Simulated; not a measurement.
# F12Cd2Pd2, r2SCAN: a self-consistent calculation at fixed positions

Program: an electronic-structure code (development build), plane waves with its own PAW datasets. The cell is a slab in vacuum. It was generated, and needn't be a real material.

## Input

Lengths are in Å, energies in eV and positions fractional. Keys for the starting density, mixing and convergence are left out.

```yaml
crystal:
  lattice:
    - [5.533788, 0.0, 0.0]
    - [2.114038, -4.579018, 0.0]
    - [0.0, 0.0, 19.85002]
  atoms:
    - { symbol: F, position: [0.498971, 0.707856, 0.198163] }
    - { symbol: F, position: [0.229492, 0.382063, 0.424705] }
    - { symbol: F, position: [0.596755, 0.20138, 0.132995] }
    - { symbol: F, position: [0.308799, 0.8609, 0.339142] }
    - { symbol: F, position: [0.678998, 0.615833, 0.055574] }
    - { symbol: F, position: [0.401092, 0.316812, 0.276125] }
    - { symbol: F, position: [0.137269, 0.748964, 0.087109] }
    - { symbol: F, position: [0.834964, 0.402221, 0.311899] }
    - { symbol: F, position: [0.059776, 0.305039, 0.168671] }
    - { symbol: F, position: [0.749536, 0.965103, 0.386214] }
    - { symbol: F, position: [0.208195, 0.264781, 0.016391] }
    - { symbol: F, position: [0.939725, 0.887016, 0.23749] }
    - { symbol: Cd, position: [0.470889, 0.439289, 0.039368] }
    - { symbol: Cd, position: [0.17494, 0.095393, 0.263558] }
    - { symbol: Pd, position: [0.85548, 0.754934, 0.152233] }
    - { symbol: Pd, position: [0.541279, 0.392521, 0.36874] }
kpoints:
  mp_grid: { grid: [4, 4, 1], shift: [0.0, 0.0, 0.0] }
magnetization:
  spin_polarized: false
scf:
  occupations: { method: methfessel_paxton, width: 0.0105 }
  lower_state_search: "off"
hamiltonian:
  pseudopotentials: { kind: paw }
  xc: r2scan
basis:
  ecutwfc: 500
```

## Result

- Free energy: -40210.5856 eV per cell, -2513.1616 eV per atom (its zero depends on the PAW datasets)
- Energy extrapolated to zero smearing: -40210.5855 eV per cell
- Valence electrons: 160
- k-points at the start of the run: 10
- Spin: not polarised

Electrons near each atom are the smooth valence density's integral over a sphere (radii in Å: F 0.96, Cd 1.40, Pd 1.40). The spheres may overlap, only waves up to 11 Å⁻¹ are summed, and the values aren't ionic charges.

| Atom | Electrons |
|---|---|
| F 1 | 6.58 |
| F 2 | 6.56 |
| F 3 | 6.63 |
| F 4 | 6.74 |
| F 5 | 6.81 |
| F 6 | 6.64 |
| F 7 | 6.68 |
| F 8 | 6.70 |
| F 9 | 6.64 |
| F 10 | 6.57 |
| F 11 | 6.64 |
| F 12 | 6.70 |
| Cd 13 | 19.29 |
| Cd 14 | 19.19 |
| Pd 15 | 16.92 |
| Pd 16 | 16.92 |

Long-wave Fourier components of the smooth valence density, as its integral over the cell times exp(-iG·r), in electrons:

| h k l | d, Å | Re | Im |
|---|---|---|---|
| 0 0 1 | 19.850 | 27.0 | -110 |
| 0 0 2 | 9.925 | -19.8 | -9.20 |
| 0 0 3 | 6.617 | 23.7 | -21.5 |
| 1 0 0 | 5.024 | -14.1 | -8.65 |
| 0 0 4 | 4.963 | -6.11 | -19.2 |
| 1 0 1 | 4.871 | -5.10 | 2.22 |
| 1 0 -1 | 4.871 | 2.69 | 0.76 |
| 0 1 0 | 4.579 | -16.9 | -15.0 |
| 1 0 2 | 4.483 | -11.2 | -11.4 |
| 1 0 -2 | 4.483 | -30.4 | 14.4 |
| 0 1 1 | 4.462 | -20.5 | 8.82 |
| 0 1 -1 | 4.462 | -6.13 | 10.8 |
| 1 1 0 | 4.434 | 8.54 | 9.60 |
| 1 1 1 | 4.327 | -2.49 | -0.23 |

This state isn't known to be the ground state.
